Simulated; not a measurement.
# Rb2InNaF6, PBE: a self-consistent calculation at fixed positions

Program: an electronic-structure code (development build), plane waves with its own PAW datasets. The cell is a known structure type with other elements put in, at an estimated volume. It was generated, and needn't be a real material.

## Input

Lengths are in Å, energies in eV and positions fractional. Keys for the starting density, mixing and convergence are left out.

```yaml
crystal:
  lattice:
    - [0.0, 4.451951, 4.451951]
    - [4.451951, 0.0, 4.451951]
    - [4.451951, 4.451951, 0.0]
  atoms:
    - { symbol: Rb, position: [0.25, 0.25, 0.25] }
    - { symbol: Rb, position: [0.75, 0.75, 0.75] }
    - { symbol: In, position: [0.0, 0.0, 0.0] }
    - { symbol: Na, position: [0.5, 0.5, 0.5] }
    - { symbol: F, position: [0.771, 0.229, 0.229] }
    - { symbol: F, position: [0.229, 0.771, 0.229] }
    - { symbol: F, position: [0.229, 0.771, 0.771] }
    - { symbol: F, position: [0.771, 0.229, 0.771] }
    - { symbol: F, position: [0.229, 0.229, 0.771] }
    - { symbol: F, position: [0.771, 0.771, 0.229] }
kpoints:
  mp_grid: { grid: [4, 4, 4], shift: [0.0, 0.0, 0.0] }
magnetization:
  spin_polarized: false
scf:
  occupations: { method: fermi_dirac, width: 0.0236 }
  lower_state_search: "off"
hamiltonian:
  pseudopotentials: { kind: paw }
  xc: pbe
basis:
  ecutwfc: 420
```

## Result

- Free energy: -18479.6099 eV per cell, -1847.9610 eV per atom (its zero depends on the PAW datasets)
- Energy extrapolated to zero smearing: -18479.6099 eV per cell
- Valence electrons: 82
- k-points at the start of the run: 8
- Spin: not polarised

Electrons near each atom are the smooth valence density's integral over a sphere (radii in Å: Rb 1.40, In 1.40, Na 1.40, F 0.96). The spheres may overlap, only waves up to 11 Å⁻¹ are summed, and the values aren't ionic charges.

| Atom | Electrons |
|---|---|
| Rb 1 | 7.45 |
| Rb 2 | 7.45 |
| In 3 | 11.95 |
| Na 4 | 8.26 |
| F 5 | 6.72 |
| F 6 | 6.72 |
| F 7 | 6.72 |
| F 8 | 6.72 |
| F 9 | 6.72 |
| F 10 | 6.72 |

Long-wave Fourier components of the smooth valence density, as its integral over the cell times exp(-iG·r), in electrons:

| h k l | d, Å | Re | Im |
|---|---|---|---|
| 0 0 1 | 5.141 | 7.62 | 0.00 |
| 0 1 0 | 5.141 | 7.62 | 0.00 |
| 1 0 0 | 5.141 | 7.62 | 0.00 |
| 1 1 1 | 5.141 | 7.62 | 0.00 |
| 0 1 1 | 4.452 | 18.3 | 0.00 |
| 1 0 1 | 4.452 | 18.3 | 0.00 |
| 1 1 0 | 4.452 | 18.3 | 0.00 |
| 0 1 -1 | 3.148 | 12.8 | 0.00 |
| 1 0 -1 | 3.148 | 12.8 | 0.00 |
| 1 1 2 | 3.148 | 12.8 | 0.00 |
| 1 2 1 | 3.148 | 12.8 | 0.00 |
| 1 -1 0 | 3.148 | 12.8 | 0.00 |
| 2 1 1 | 3.148 | 12.8 | 0.00 |
| 0 1 2 | 2.685 | -0.80 | 0.00 |

This state isn't known to be the ground state.
